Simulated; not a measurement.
# Ru6Sm2H2, PBE +U: a self-consistent calculation at fixed positions

Program: an electronic-structure code (development build), plane waves with its own PAW datasets. The cell is a known structure type with other elements put in, at an estimated volume. It was generated, and needn't be a real material.

## Input

Lengths are in Å, energies in eV and positions fractional. Keys for the starting density, mixing and convergence are left out.

```yaml
crystal:
  lattice:
    - [8.47469819, 0.0, 0.0]
    - [0.0, 4.2373491, 0.0]
    - [0.0, 0.0, 4.2373491]
  atoms:
    - { symbol: Ru, position: [0.0, 0.5, 0.5] }
    - { symbol: Ru, position: [0.5, 0.5, 0.5] }
    - { symbol: Ru, position: [0.25, 0.0, 0.5] }
    - { symbol: Ru, position: [0.75, 0.0, 0.5] }
    - { symbol: Ru, position: [0.25, 0.5, 0.0] }
    - { symbol: Ru, position: [0.75, 0.5, 0.0] }
    - { symbol: Sm, position: [0.0, 0.0, 0.0] }
    - { symbol: Sm, position: [0.5, 0.0, 0.0] }
    - { symbol: H, position: [0.25, 0.5, 0.5] }
    - { symbol: H, position: [0.75, 0.5, 0.5] }
kpoints:
  mp_grid: { grid: [2, 4, 4], shift: [0.5, 0.5, 0.5] }
magnetization:
  spin_polarized: false
scf:
  occupations: { method: fermi_dirac }
hamiltonian:
  pseudopotentials: { kind: paw }
  xc: pbe
  hubbard:
    projectors: all-electron-ortho-atomic
    sites:
      - { species: Ru, l: d, u_eff: 1.43 }
      - { species: Sm, l: f, u_eff: 6.86 }
basis:
  ecutwfc: 420
```

## Result

- Free energy: -51768.2643 eV per cell, -5176.8264 eV per atom (its zero depends on the PAW datasets)
- Energy extrapolated to zero smearing: -51768.0089 eV per cell
- Valence electrons: 130
- k-points at the start of the run: 16 (the crystal's symmetry wasn't imposed)
- Spin: not polarised

Electrons near each atom are the smooth valence density's integral over a sphere (radii in Å: Ru 1.40, Sm 1.40, H 0.66). The spheres may overlap, only waves up to 11 Å⁻¹ are summed, and the values aren't ionic charges.

| Atom | Electrons |
|---|---|
| Ru 1 | 15.00 |
| Ru 2 | 15.00 |
| Ru 3 | 15.00 |
| Ru 4 | 15.00 |
| Ru 5 | 15.00 |
| Ru 6 | 15.00 |
| Sm 7 | 13.94 |
| Sm 8 | 13.94 |
| H 9 | 0.60 |
| H 10 | 0.60 |

Eigenvalues of the Hubbard occupation matrices (for one spin):

- Ru 1 4d: 0.67 0.68 0.70 0.77 0.86
- Ru 2 4d: 0.68 0.68 0.69 0.76 0.86
- Ru 3 4d: 0.68 0.68 0.70 0.76 0.86
- Ru 4 4d: 0.68 0.68 0.70 0.76 0.86
- Ru 5 4d: 0.68 0.68 0.70 0.76 0.86
- Ru 6 4d: 0.68 0.68 0.70 0.76 0.86
- Sm 7 4f: 0.01 0.01 0.01 0.01 0.78 0.97 0.97
- Sm 8 4f: 0.01 0.01 0.01 0.01 0.78 0.97 0.97

Long-wave Fourier components of the smooth valence density, as its integral over the cell times exp(-iG·r), in electrons:

| h k l | d, Å | Re | Im |
|---|---|---|---|
| 0 0 1 | 4.237 | -3.17 | 0.00 |
| 0 1 0 | 4.237 | -3.18 | 0.00 |
| 2 0 0 | 4.237 | -3.17 | 0.00 |
| 0 1 1 | 2.996 | -0.76 | 0.00 |
| 0 1 -1 | 2.996 | -0.75 | 0.00 |
| 2 0 1 | 2.996 | -0.76 | 0.00 |
| 2 0 -1 | 2.996 | -0.75 | 0.00 |
| 2 1 0 | 2.996 | -0.75 | 0.00 |
| 2 -1 0 | 2.996 | -0.76 | 0.00 |
| 2 1 1 | 2.446 | 59.3 | 0.00 |
| 2 1 -1 | 2.446 | 59.3 | 0.00 |
| 2 -1 1 | 2.446 | 59.3 | 0.00 |
| 2 -1 -1 | 2.446 | 59.3 | 0.00 |
| 0 0 2 | 2.119 | 50.0 | 0.00 |

This state isn't known to be the ground state.
